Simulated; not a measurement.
# Pb2Tl4Zr2S8, PBE: a self-consistent calculation at fixed positions

Program: an electronic-structure code (development build), plane waves with its own PAW datasets. The cell is a known structure type with other elements put in, then strained and with its atoms displaced. It was generated, and needn't be a real material.

## Input

Lengths are in Å, energies in eV and positions fractional. Keys for the starting density, mixing and convergence are left out.

```yaml
crystal:
  lattice:
    - [0.032876, 8.26531, -0.1094]
    - [7.660842, -4.101791, 0.122462]
    - [2.150076, 0.094532, -6.32953]
  atoms:
    - { symbol: Pb, position: [0.615633, 0.989003, 0.755601] }
    - { symbol: Pb, position: [0.388889, 0.010801, 0.2332] }
    - { symbol: Tl, position: [0.613179, 0.495404, 0.775973] }
    - { symbol: Tl, position: [0.120365, 0.493265, 0.721754] }
    - { symbol: Tl, position: [0.371989, 0.504862, 0.226035] }
    - { symbol: Tl, position: [0.877849, 0.49556, 0.262657] }
    - { symbol: Zr, position: [0.120314, 0.980994, 0.754443] }
    - { symbol: Zr, position: [0.869035, 0.998254, 0.250024] }
    - { symbol: S, position: [0.20372, 0.196901, 0.005873] }
    - { symbol: S, position: [0.998552, 0.795917, 0.495591] }
    - { symbol: S, position: [0.790333, 0.808721, 0.00533] }
    - { symbol: S, position: [0.976413, 0.186776, 0.505419] }
    - { symbol: S, position: [0.448329, 0.215374, 0.523035] }
    - { symbol: S, position: [0.24893, 0.800639, 0.961503] }
    - { symbol: S, position: [0.543388, 0.782474, 0.469315] }
    - { symbol: S, position: [0.767759, 0.22964, 0.034376] }
kpoints:
  mp_grid: { grid: [3, 3, 3], shift: [0.5, 0.5, 0.5] }
magnetization:
  spin_polarized: false
scf:
  occupations: { method: fermi_dirac }
  lower_state_search: "off"
hamiltonian:
  pseudopotentials: { kind: paw }
  xc: pbe
basis:
  ecutwfc: 420
```

## Result

- Free energy: -85187.4607 eV per cell, -5324.2163 eV per atom (its zero depends on the PAW datasets)
- Energy extrapolated to zero smearing: -85187.4604 eV per cell
- Valence electrons: 152
- k-points at the start of the run: 14
- Spin: not polarised

Electrons near each atom are the smooth valence density's integral over a sphere (radii in Å: Pb 1.40, Tl 1.40, Zr 1.40, S 1.32). The spheres may overlap, only waves up to 11 Å⁻¹ are summed, and the values aren't ionic charges.

| Atom | Electrons |
|---|---|
| Pb 1 | 11.91 |
| Pb 2 | 11.90 |
| Tl 3 | 11.17 |
| Tl 4 | 11.17 |
| Tl 5 | 11.17 |
| Tl 6 | 11.18 |
| Zr 7 | 9.91 |
| Zr 8 | 9.94 |
| S 9 | 5.33 |
| S 10 | 5.33 |
| S 11 | 5.39 |
| S 12 | 5.34 |
| S 13 | 5.28 |
| S 14 | 5.38 |
| S 15 | 5.31 |
| S 16 | 5.30 |

Long-wave Fourier components of the smooth valence density, as its integral over the cell times exp(-iG·r), in electrons:

| h k l | d, Å | Re | Im |
|---|---|---|---|
| 0 1 0 | 7.291 | 11.1 | 0.45 |
| 1 -1 0 | 7.192 | 0.15 | 1.09 |
| 1 0 0 | 7.186 | -0.21 | 0.65 |
| 0 0 1 | 6.347 | 2.37 | -0.55 |
| 0 1 1 | 5.764 | -0.68 | -0.15 |
| 1 0 1 | 5.241 | -1.41 | -0.47 |
| 1 -1 -1 | 5.102 | 0.20 | -2.01 |
| 1 -1 1 | 4.476 | 0.52 | -0.92 |
| 1 0 -1 | 4.386 | -3.40 | -0.38 |
| 1 -2 0 | 4.191 | -1.64 | -2.24 |
| 1 1 0 | 4.188 | -3.00 | 0.58 |
| 0 1 -1 | 4.182 | 2.94 | -0.52 |
| 2 -1 0 | 4.131 | -3.25 | 0.08 |
| 1 1 1 | 4.065 | 2.48 | -0.82 |

This state isn't known to be the ground state.
